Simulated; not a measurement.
# Sn2Cu2Ca2, PBE: a self-consistent calculation at fixed positions

Program: an electronic-structure code (development build), plane waves with its own PAW datasets. The cell is a known structure type with other elements put in, at an estimated volume. It was generated, and needn't be a real material.

## Input

Lengths are in Å, energies in eV and positions fractional. Keys for the starting density, mixing and convergence are left out.

```yaml
crystal:
  lattice:
    - [4.51958051, 0.0, 0.0]
    - [0.0, 4.51958051, 0.0]
    - [0.0, 0.0, 7.55847163]
  atoms:
    - { symbol: Sn, position: [0.25, 0.25, 0.7285] }
    - { symbol: Sn, position: [0.75, 0.75, 0.2715] }
    - { symbol: Cu, position: [0.75, 0.25, 0.5] }
    - { symbol: Cu, position: [0.25, 0.75, 0.5] }
    - { symbol: Ca, position: [0.25, 0.25, 0.1678] }
    - { symbol: Ca, position: [0.75, 0.75, 0.8322] }
kpoints:
  mp_grid: { grid: [4, 4, 3], shift: [0.0, 0.0, 0.0] }
magnetization:
  spin_polarized: false
scf:
  occupations: { method: fermi_dirac }
  lower_state_search: "off"
hamiltonian:
  pseudopotentials: { kind: paw }
  xc: pbe
basis:
  ecutwfc: 420
```

## Result

- Free energy: -28934.6701 eV per cell, -4822.4450 eV per atom (its zero depends on the PAW datasets)
- Energy extrapolated to zero smearing: -28934.6198 eV per cell
- Valence electrons: 86
- k-points at the start of the run: 12
- Spin: not polarised

Electrons near each atom are the smooth valence density's integral over a sphere (radii in Å: Sn 1.40, Cu 1.40, Ca 1.40). The spheres may overlap, only waves up to 11 Å⁻¹ are summed, and the values aren't ionic charges.

| Atom | Electrons |
|---|---|
| Sn 1 | 12.26 |
| Sn 2 | 12.26 |
| Cu 3 | 18.26 |
| Cu 4 | 18.26 |
| Ca 5 | 8.38 |
| Ca 6 | 8.38 |

Long-wave Fourier components of the smooth valence density, as its integral over the cell times exp(-iG·r), in electrons:

| h k l | d, Å | Re | Im |
|---|---|---|---|
| 0 0 1 | 7.559 | -31.0 | 0.00 |
| 0 1 1 | 3.879 | 7.93 | 0.00 |
| 0 1 -1 | 3.879 | -7.93 | 0.00 |
| 1 0 1 | 3.879 | 7.93 | 0.00 |
| 1 0 -1 | 3.879 | -7.93 | 0.00 |
| 0 0 2 | 3.779 | 6.24 | 0.00 |
| 1 1 0 | 3.196 | 1.07 | 0.00 |
| 1 -1 0 | 3.196 | -1.07 | 0.00 |
| 1 1 1 | 2.943 | -32.2 | 0.00 |
| 1 1 -1 | 2.943 | -32.2 | 0.00 |
| 1 -1 1 | 2.943 | 32.2 | 0.00 |
| 1 -1 -1 | 2.943 | 32.2 | 0.00 |
| 0 1 2 | 2.899 | -13.4 | 0.00 |
| 0 1 -2 | 2.899 | 13.4 | 0.00 |

This state isn't known to be the ground state.
